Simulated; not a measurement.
# Mo6S8Sn, r2SCAN: a self-consistent calculation at fixed positions

Program: an electronic-structure code (development build), plane waves with its own PAW datasets. The cell matches entry 1529546 of the Crystallography Open Database, at 1.016 times its volume per atom.

## Input

Lengths are in Å, energies in eV and positions fractional. Keys for the starting density, mixing and convergence are left out.

```yaml
crystal:
  lattice:
    - [6.55067802, 0.0, 0.0]
    - [0.04572906, 6.55051715, 0.0]
    - [0.04572906, 0.04541736, 6.55035627]
  atoms:
    - { symbol: Mo, position: [0.2248, 0.5605, 0.4152] }
    - { symbol: Mo, position: [0.4152, 0.2248, 0.5605] }
    - { symbol: Mo, position: [0.5605, 0.4152, 0.2248] }
    - { symbol: Mo, position: [0.7752, 0.4395, 0.5848] }
    - { symbol: Mo, position: [0.5848, 0.7752, 0.4395] }
    - { symbol: Mo, position: [0.4395, 0.5848, 0.7752] }
    - { symbol: S, position: [0.7429, 0.1299, 0.3795] }
    - { symbol: S, position: [0.3795, 0.7429, 0.1299] }
    - { symbol: S, position: [0.1299, 0.3795, 0.7429] }
    - { symbol: S, position: [0.2571, 0.8701, 0.6205] }
    - { symbol: S, position: [0.6205, 0.2571, 0.8701] }
    - { symbol: S, position: [0.8701, 0.6205, 0.2571] }
    - { symbol: Sn, position: [0.0, 0.0, 0.0] }
    - { symbol: S, position: [0.2424, 0.2424, 0.2424] }
    - { symbol: S, position: [0.7576, 0.7576, 0.7576] }
kpoints:
  mp_grid: { grid: [3, 3, 3], shift: [0.5, 0.5, 0.5] }
magnetization:
  spin_polarized: false
scf:
  occupations: { method: cold, width: 0.0667 }
  lower_state_search: "off"
hamiltonian:
  pseudopotentials: { kind: paw }
  xc: r2scan
basis:
  ecutwfc: 500
```

## Result

- Free energy: -43101.9440 eV per cell, -2873.4629 eV per atom (its zero depends on the PAW datasets)
- Energy extrapolated to zero smearing: -43101.9431 eV per cell
- Valence electrons: 146
- k-points at the start of the run: 6
- Spin: not polarised

Electrons near each atom are the smooth valence density's integral over a sphere (radii in Å: Mo 1.40, S 1.32, Sn 1.40). The spheres may overlap, only waves up to 11 Å⁻¹ are summed, and the values aren't ionic charges.

| Atom | Electrons |
|---|---|
| Mo 1 | 12.93 |
| Mo 2 | 12.93 |
| Mo 3 | 12.93 |
| Mo 4 | 12.93 |
| Mo 5 | 12.93 |
| Mo 6 | 12.93 |
| S 7 | 5.53 |
| S 8 | 5.53 |
| S 9 | 5.53 |
| S 10 | 5.53 |
| S 11 | 5.53 |
| S 12 | 5.53 |
| Sn 13 | 11.92 |
| S 14 | 5.61 |
| S 15 | 5.61 |

Long-wave Fourier components of the smooth valence density, as its integral over the cell times exp(-iG·r), in electrons:

| h k l | d, Å | Re | Im |
|---|---|---|---|
| 0 0 1 | 6.550 | -28.0 | 0.00 |
| 0 1 0 | 6.550 | -28.0 | 0.00 |
| 1 0 0 | 6.550 | -28.0 | 0.00 |
| 0 1 1 | 4.648 | 18.0 | 0.00 |
| 1 0 1 | 4.648 | 18.0 | 0.00 |
| 1 1 0 | 4.648 | 18.0 | 0.00 |
| 0 1 -1 | 4.616 | 17.3 | 0.00 |
| 1 0 -1 | 4.616 | 17.3 | 0.00 |
| 1 -1 0 | 4.616 | 17.3 | 0.00 |
| 1 1 1 | 3.808 | 25.2 | 0.00 |
| 1 1 -1 | 3.773 | 14.0 | 0.00 |
| 1 -1 1 | 3.773 | 14.0 | 0.00 |
| 1 -1 -1 | 3.773 | 14.0 | 0.00 |
| 0 0 2 | 3.275 | 1.04 | 0.00 |

This state isn't known to be the ground state.
